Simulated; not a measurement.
# YSb, a composed functional: a self-consistent calculation at fixed positions

Program: an electronic-structure code (development build), plane waves with its own PAW datasets. The cell is a known structure type with other elements put in, at an estimated volume. It was generated, and needn't be a real material.

## Input

Lengths are in Å, energies in eV and positions fractional. Keys for the starting density, mixing and convergence are left out.

```yaml
crystal:
  lattice:
    - [0.0, 3.079517, 3.079517]
    - [3.079517, 0.0, 3.079517]
    - [3.079517, 3.079517, 0.0]
  atoms:
    - { symbol: "Y", position: [0.5, 0.5, 0.5] }
    - { symbol: Sb, position: [0.0, 0.0, 0.0] }
kpoints:
  mp_grid: { grid: [3, 3, 3], shift: [0, 0, 0] }
magnetization:
  spin_polarized: false
scf:
  occupations: { method: fermi_dirac }
hamiltonian:
  pseudopotentials: { kind: paw }
  xc: { exchange: pbesol, correlation: pbesol, exx: { coeff: 0.235 } }
basis:
  ecutwfc: 420
```

## Result

The hybrid ran on the mesh above. Its free energy and density were then corrected to a 5×5×5 mesh, by adding the change that a PBEsol run showed between the two meshes.

- Free energy: -10245.6952 eV per cell, -5122.8476 eV per atom (its zero depends on the PAW datasets)
- Valence electrons: 26
- k-points at the start of the run: 4
- Spin: not polarised

Electrons near each atom are the smooth valence density's integral over a sphere (radii in Å: Y 1.40, Sb 1.40). The spheres may overlap, only waves up to 11 Å⁻¹ are summed, and the values aren't ionic charges.

| Atom | Electrons |
|---|---|
| Y 1 | 8.77 |
| Sb 2 | 13.34 |

Long-wave Fourier components of the smooth valence density, as its integral over the cell times exp(-iG·r), in electrons:

| h k l | d, Å | Re | Im |
|---|---|---|---|
| 0 0 1 | 3.556 | 4.02 | 0.00 |
| 0 1 0 | 3.556 | 4.02 | 0.00 |
| 1 0 0 | 3.556 | 4.02 | 0.00 |
| 1 1 1 | 3.556 | 4.02 | 0.00 |
| 0 1 1 | 3.079 | 14.4 | 0.00 |
| 1 0 1 | 3.079 | 14.4 | 0.00 |
| 1 1 0 | 3.079 | 14.4 | 0.00 |
| 0 1 -1 | 2.178 | 9.75 | 0.00 |
| 1 0 -1 | 2.178 | 9.75 | 0.00 |
| 1 1 2 | 2.178 | 9.75 | 0.00 |
| 1 2 1 | 2.178 | 9.75 | 0.00 |
| 1 -1 0 | 2.178 | 9.75 | 0.00 |
| 2 1 1 | 2.178 | 9.75 | 0.00 |
| 0 1 2 | 1.857 | 2.81 | 0.00 |

This state isn't known to be the ground state.
